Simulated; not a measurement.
# TbGe2, a composed functional: a self-consistent calculation at fixed positions

Program: an electronic-structure code (development build), plane waves with its own PAW datasets. The system is an isolated atom, molecule or cluster in a periodic box.

## Input

Lengths are in Å, energies in eV and positions fractional. Keys for the starting density, mixing and convergence are left out.

```yaml
crystal:
  lattice:
    - [10.030218, 0.0, 0.0]
    - [0.0, 10.168123, 0.0]
    - [0.0, 0.0, 13.641176]
  atoms:
    - { symbol: Tb, position: [0.496281295, 0.49271471, 0.503660761] }
    - { symbol: Ge, position: [0.593717127, 0.599227358, 0.298735653] }
    - { symbol: Ge, position: [0.406282873, 0.400772642, 0.701264347] }
kpoints:
  mp_grid: { grid: [1, 1, 1], shift: [0.0, 0.0, 0.0] }
magnetization:
  spin_polarized: false
scf:
  occupations: { method: fermi_dirac }
  lower_state_search: "off"
hamiltonian:
  pseudopotentials: { kind: paw }
  xc:
    exchange: { pbe: { weight: 1.0, kappa: 0.547, mu: 0.2778 } }
    correlation: pbesol
basis:
  ecutwfc: 420
```

## Result

- Free energy: -18639.4015 eV per cell, -6213.1338 eV per atom (its zero depends on the PAW datasets)
- Energy extrapolated to zero smearing: -18638.8207 eV per cell
- Valence electrons: 47
- k-points at the start of the run: 1
- Spin: not polarised

Electrons near each atom are the smooth valence density's integral over a sphere (radii in Å: Tb 1.40, Ge 1.40). The spheres may overlap, only waves up to 11 Å⁻¹ are summed, and the values aren't ionic charges.

| Atom | Electrons |
|---|---|
| Tb 1 | 16.82 |
| Ge 2 | 12.43 |
| Ge 3 | 12.47 |

Long-wave Fourier components of the smooth valence density, as its integral over the cell times exp(-iG·r), in electrons:

| h k l | d, Å | Re | Im |
|---|---|---|---|
| 0 0 1 | 13.641 | -26.4 | 0.44 |
| 0 1 0 | 10.168 | -39.7 | -0.82 |
| 1 0 0 | 10.030 | -40.2 | -0.42 |
| 0 1 1 | 8.152 | 38.4 | 0.38 |
| 0 1 -1 | 8.152 | 8.85 | 1.19 |
| 1 0 1 | 8.081 | 37.8 | -0.01 |
| 1 0 -1 | 8.081 | 9.74 | 0.81 |
| 1 1 0 | 7.141 | 25.9 | 1.17 |
| 1 -1 0 | 7.141 | 42.8 | -0.38 |
| 0 0 2 | 6.821 | -4.55 | -0.78 |
| 1 1 1 | 6.326 | -41.8 | -0.76 |
| 1 1 -1 | 6.326 | 3.74 | -1.50 |
| 1 -1 1 | 6.326 | -23.2 | 0.76 |
| 1 -1 -1 | 6.326 | -24.9 | -0.03 |

This state isn't known to be the ground state.
